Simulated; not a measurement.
# Ru2, PBE: a self-consistent calculation at fixed positions

Program: an electronic-structure code (development build), plane waves with its own PAW datasets. The system is an isolated atom, molecule or cluster in a periodic box.

## Input

Lengths are in Å, energies in eV and positions fractional. Keys for the starting density, mixing and convergence are left out.

```yaml
crystal:
  lattice:
    - [7.211142, 0.0, 0.0]
    - [0.0, 9.494031, 0.0]
    - [0.0, 0.0, 9.877165]
  atoms:
    - { symbol: Ru, position: [0.743022, 0.86887, 0.32933] }
    - { symbol: Ru, position: [0.51059, 0.963717, 0.623843] }
kpoints:
  mp_grid: { grid: [1, 1, 1], shift: [0.0, 0.0, 0.0] }
magnetization:
  spin_polarized: false
scf:
  occupations: { method: fermi_dirac }
  lower_state_search: "off"
hamiltonian:
  pseudopotentials: { kind: paw }
  xc: pbe
basis:
  ecutwfc: 420
```

## Result

- Free energy: -11742.4724 eV per cell, -5871.2362 eV per atom (its zero depends on the PAW datasets)
- Energy extrapolated to zero smearing: -11741.9539 eV per cell
- Valence electrons: 32
- k-points at the start of the run: 1
- Spin: not polarised

Electrons near each atom are the smooth valence density's integral over a sphere (radii in Å: Ru 1.40). The spheres may overlap, only waves up to 11 Å⁻¹ are summed, and the values aren't ionic charges.

| Atom | Electrons |
|---|---|
| Ru 1 | 14.48 |
| Ru 2 | 14.48 |

Long-wave Fourier components of the smooth valence density, as its integral over the cell times exp(-iG·r), in electrons:

| h k l | d, Å | Re | Im |
|---|---|---|---|
| 0 0 1 | 9.877 | -18.2 | -2.69 |
| 0 1 0 | 9.494 | 24.9 | 14.5 |
| 1 0 0 | 7.211 | -15.1 | 15.4 |
| 0 1 1 | 6.845 | -7.77 | -6.20 |
| 0 1 -1 | 6.845 | -21.6 | -8.58 |
| 1 0 1 | 5.824 | 21.4 | -16.3 |
| 1 0 -1 | 5.824 | -1.21 | 1.67 |
| 1 1 0 | 5.742 | -24.0 | 6.65 |
| 1 -1 0 | 5.742 | -3.50 | 13.8 |
| 1 1 1 | 4.964 | 22.8 | -2.84 |
| 1 1 -1 | 4.964 | 5.19 | -2.30 |
| 1 -1 1 | 4.964 | 9.98 | -23.9 |
| 1 -1 -1 | 4.964 | -0.95 | 9.42 |
| 0 0 2 | 4.939 | -6.64 | -2.01 |

This state isn't known to be the ground state.
